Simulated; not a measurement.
# O5NdBaCo, PBEsol +U: a self-consistent calculation at fixed positions

Program: an electronic-structure code (development build), plane waves with its own PAW datasets. The cell is a crystal's, with a point defect. It was generated, and needn't be a real material.

## Input

Lengths are in Å, energies in eV and positions fractional. Keys for the starting density, mixing and convergence are left out.

```yaml
crystal:
  lattice:
    - [4.030764, -0.073185, -0.030958]
    - [-0.072622, 4.001642, -0.066968]
    - [-0.058875, -0.128348, 7.726113]
  atoms:
    - { symbol: O, position: [0.030906, 0.035911, 0.489319] }
    - { symbol: O, position: [0.518324, 0.009529, 0.186712] }
    - { symbol: O, position: [0.523511, 0.992421, 0.789138] }
    - { symbol: O, position: [0.012346, 0.500426, 0.204261] }
    - { symbol: O, position: [0.012068, 0.512607, 0.798251] }
    - { symbol: Nd, position: [0.488274, 0.548709, 0.995494], spin: 3.0 }
    - { symbol: Ba, position: [0.524709, 0.493269, 0.503258] }
    - { symbol: Co, position: [0.968581, 0.983229, 0.759153], spin: -3.0 }
kpoints:
  mp_grid: { grid: [5, 5, 3], shift: [0.0, 0.0, 0.0] }
magnetization:
  spin_polarized: true
  magnetic_field: 8.89
scf:
  occupations: { method: fermi_dirac }
hamiltonian:
  pseudopotentials: { kind: paw }
  xc: pbesol
  hubbard:
    projectors: all-electron-ortho-atomic
    sites:
      - { species: Co, l: d, u_eff: 4.19 }
      - { species: Nd, l: f, u_eff: 6.17 }
basis:
  ecutwfc: 420
```

## Result

- Free energy: -20992.6784 eV per cell, -2624.0848 eV per atom (its zero depends on the PAW datasets)
- Energy extrapolated to zero smearing: -20992.6292 eV per cell
- Valence electrons: 71
- k-points at the start of the run: 38
- Spin: collinear
- Total spin moment of the cell: about 2.7 μB

Electrons near each atom are the smooth valence density's integral over a sphere (radii in Å: O 0.95, Nd 1.40, Ba 1.40, Co 1.39). The spheres may overlap, only waves up to 11 Å⁻¹ are summed, and the values aren't ionic charges. The spin moments are the program's own, from other spheres that don't overlap.

| Atom | Electrons | Spin moment, μB |
|---|---|---|
| O 1 | 5.43 | 0.65 |
| O 2 | 5.38 | 0.80 |
| O 3 | 5.66 | 0.19 |
| O 4 | 5.32 | 0.97 |
| O 5 | 5.63 | 0.17 |
| Nd 6 | 11.43 | -2.88 |
| Ba 7 | 7.35 | -0.01 |
| Co 8 | 16.80 | 2.50 |

Long-wave Fourier components of the smooth valence density, as its integral over the cell times exp(-iG·r), in electrons:

| h k l | d, Å | Re | Im |
|---|---|---|---|
| 0 0 1 | 7.722 | 5.96 | 16.3 |
| 1 0 0 | 4.028 | 4.82 | 2.50 |
| 0 1 0 | 3.998 | 5.33 | 3.09 |
| 0 0 2 | 3.861 | -11.6 | 1.48 |
| 0 1 -1 | 3.600 | -4.39 | -9.01 |
| 1 0 -1 | 3.596 | -4.83 | -12.2 |
| 1 0 1 | 3.548 | -10.6 | 12.1 |
| 0 1 1 | 3.502 | -9.15 | 16.5 |
| 1 -1 0 | 2.891 | 8.02 | 4.37 |
| 0 1 -2 | 2.825 | -15.6 | -1.38 |
| 1 0 -2 | 2.810 | -16.8 | -6.33 |
| 1 1 0 | 2.787 | 7.07 | 2.32 |
| 1 0 2 | 2.765 | -16.6 | -0.66 |
| 0 1 2 | 2.732 | -16.2 | -0.30 |

This state isn't known to be the ground state. An open f shell has many self-consistent states, and a run often ends in a higher one.
